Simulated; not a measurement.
# Cd2CN3Ni3, r2SCAN: a self-consistent calculation at fixed positions

Program: an electronic-structure code (development build), plane waves with its own PAW datasets. The cell is a stack of two films. It was generated, and needn't be a real material.

## Input

Lengths are in Å, energies in eV and positions fractional. Keys for the starting density, mixing and convergence are left out.

```yaml
crystal:
  lattice:
    - [4.385985, 0.054192, 0.033161]
    - [-0.613111, -3.559751, 0.015448]
    - [0.053279, -0.040315, 7.18713]
  atoms:
    - { symbol: Cd, position: [0.498216, 0.496048, 0.241567] }
    - { symbol: C, position: [0.056249, 0.782501, 0.014045] }
    - { symbol: "N", position: [0.693874, 0.097758, 0.420732] }
    - { symbol: "N", position: [0.302315, 0.906181, 0.051958] }
    - { symbol: Cd, position: [0.426637, 0.196688, 0.62216] }
    - { symbol: Ni, position: [0.928257, 0.702945, 0.621844], spin: 2.0 }
    - { symbol: Ni, position: [0.924114, 0.196607, 0.859248], spin: 2.0 }
    - { symbol: Ni, position: [0.428053, 0.695164, 0.85874], spin: 2.0 }
    - { symbol: "N", position: [0.929136, 0.697772, 0.85854] }
kpoints:
  mp_grid: { grid: [4, 5, 3], shift: [0.5, 0.0, 0.5] }
magnetization:
  spin_polarized: true
scf:
  occupations: { method: fermi_dirac }
hamiltonian:
  pseudopotentials: { kind: paw }
  xc: r2scan
basis:
  ecutwfc: 500
```

## Result

- Free energy: -35468.5772 eV per cell, -3940.9530 eV per atom (its zero depends on the PAW datasets)
- Energy extrapolated to zero smearing: -35468.5244 eV per cell
- Valence electrons: 113
- k-points at the start of the run: 30
- Spin: collinear
- Total spin moment of the cell: about 0.8 μB

Electrons near each atom are the smooth valence density's integral over a sphere (radii in Å: Cd 1.40, C 1.06, N 1.02, Ni 1.38). The spheres may overlap, only waves up to 11 Å⁻¹ are summed, and the values aren't ionic charges. The spin moments are the program's own, from other spheres that don't overlap.

| Atom | Electrons | Spin moment, μB |
|---|---|---|
| Cd 1 | 18.65 | 0.00 |
| C 2 | 5.74 | -0.01 |
| N 3 | 4.70 | 0.17 |
| N 4 | 5.75 | 0.01 |
| Cd 5 | 19.34 | 0.01 |
| Ni 6 | 18.14 | 0.42 |
| Ni 7 | 18.69 | 0.10 |
| Ni 8 | 18.55 | 0.04 |
| N 9 | 5.80 | 0.01 |

Long-wave Fourier components of the smooth valence density, as its integral over the cell times exp(-iG·r), in electrons:

| h k l | d, Å | Re | Im |
|---|---|---|---|
| 0 0 1 | 7.186 | 3.67 | 32.1 |
| 1 0 0 | 4.313 | -13.2 | 0.54 |
| 1 0 1 | 3.725 | 3.03 | 12.1 |
| 1 0 -1 | 3.671 | 4.74 | -24.3 |
| 0 0 2 | 3.593 | -12.9 | 1.70 |
| 0 1 0 | 3.552 | -8.54 | 5.38 |
| 0 1 1 | 3.199 | -4.29 | 18.8 |
| 0 1 -1 | 3.170 | 1.95 | -3.03 |
| 1 -1 0 | 3.025 | 8.41 | -5.56 |
| 1 -1 1 | 2.790 | -4.31 | 17.1 |
| 1 -1 -1 | 2.786 | -4.02 | 37.8 |
| 1 0 2 | 2.784 | 6.54 | 1.25 |
| 1 0 -2 | 2.738 | 18.6 | -4.45 |
| 0 1 2 | 2.541 | 16.5 | 2.32 |

This state isn't known to be the ground state.
